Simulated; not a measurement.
# RuBr, r2SCAN0: a self-consistent calculation at fixed positions

Program: an electronic-structure code (development build), plane waves with its own PAW datasets. The cell is a known structure type with other elements put in, then strained and with its atoms displaced. It was generated, and needn't be a real material.

## Input

Lengths are in Å, energies in eV and positions fractional. Keys for the starting density, mixing and convergence are left out.

```yaml
crystal:
  lattice:
    - [3.449826, -0.049493, 0.011673]
    - [-0.049493, 3.236706, -0.144521]
    - [0.011673, -0.144521, 3.722285]
  atoms:
    - { symbol: Ru, position: [0.490964, 0.507204, 0.502586] }
    - { symbol: Br, position: [0.194492, 0.865703, 0.089009] }
kpoints:
  mp_grid: { grid: [4, 4, 3], shift: [0, 0, 0] }
magnetization:
  spin_polarized: false
scf:
  occupations: { method: fermi_dirac, width: 0.0117 }
hamiltonian:
  pseudopotentials: { kind: paw }
  xc: r2scan0
basis:
  ecutwfc: 500
```

## Result

The hybrid ran on the mesh above. Its free energy and density were then corrected to a 5×6×5 mesh, by adding the change that an r2SCAN run showed between the two meshes.

- Free energy: -8678.7676 eV per cell, -4339.3838 eV per atom (its zero depends on the PAW datasets)
- Valence electrons: 23
- k-points at the start of the run: 26
- Spin: not polarised

Electrons near each atom are the smooth valence density's integral over a sphere (radii in Å: Ru 1.40, Br 1.40). The spheres may overlap, only waves up to 11 Å⁻¹ are summed, and the values aren't ionic charges.

| Atom | Electrons |
|---|---|
| Ru 1 | 15.00 |
| Br 2 | 6.32 |

Long-wave Fourier components of the smooth valence density, as its integral over the cell times exp(-iG·r), in electrons:

| h k l | d, Å | Re | Im |
|---|---|---|---|
| 0 0 1 | 3.712 | -8.15 | -1.88 |
| 1 0 0 | 3.449 | -9.55 | -3.97 |
| 0 1 0 | 3.228 | -8.18 | 2.90 |
| 0 1 -1 | 2.543 | 8.56 | 1.63 |
| 1 0 1 | 2.532 | 7.75 | -1.43 |
| 1 0 -1 | 2.521 | 9.46 | -0.54 |
| 1 -1 0 | 2.392 | 6.88 | -0.47 |
| 0 1 1 | 2.341 | 8.85 | -0.03 |
| 1 1 0 | 2.323 | 8.52 | -0.41 |
| 1 -1 1 | 2.073 | -6.95 | -1.03 |
| 1 1 -1 | 2.021 | -5.10 | 0.01 |
| 1 -1 -1 | 1.954 | -5.55 | -1.34 |
| 1 1 1 | 1.921 | -5.03 | -0.48 |
| 0 0 2 | 1.856 | 5.39 | -0.56 |

This state isn't known to be the ground state.
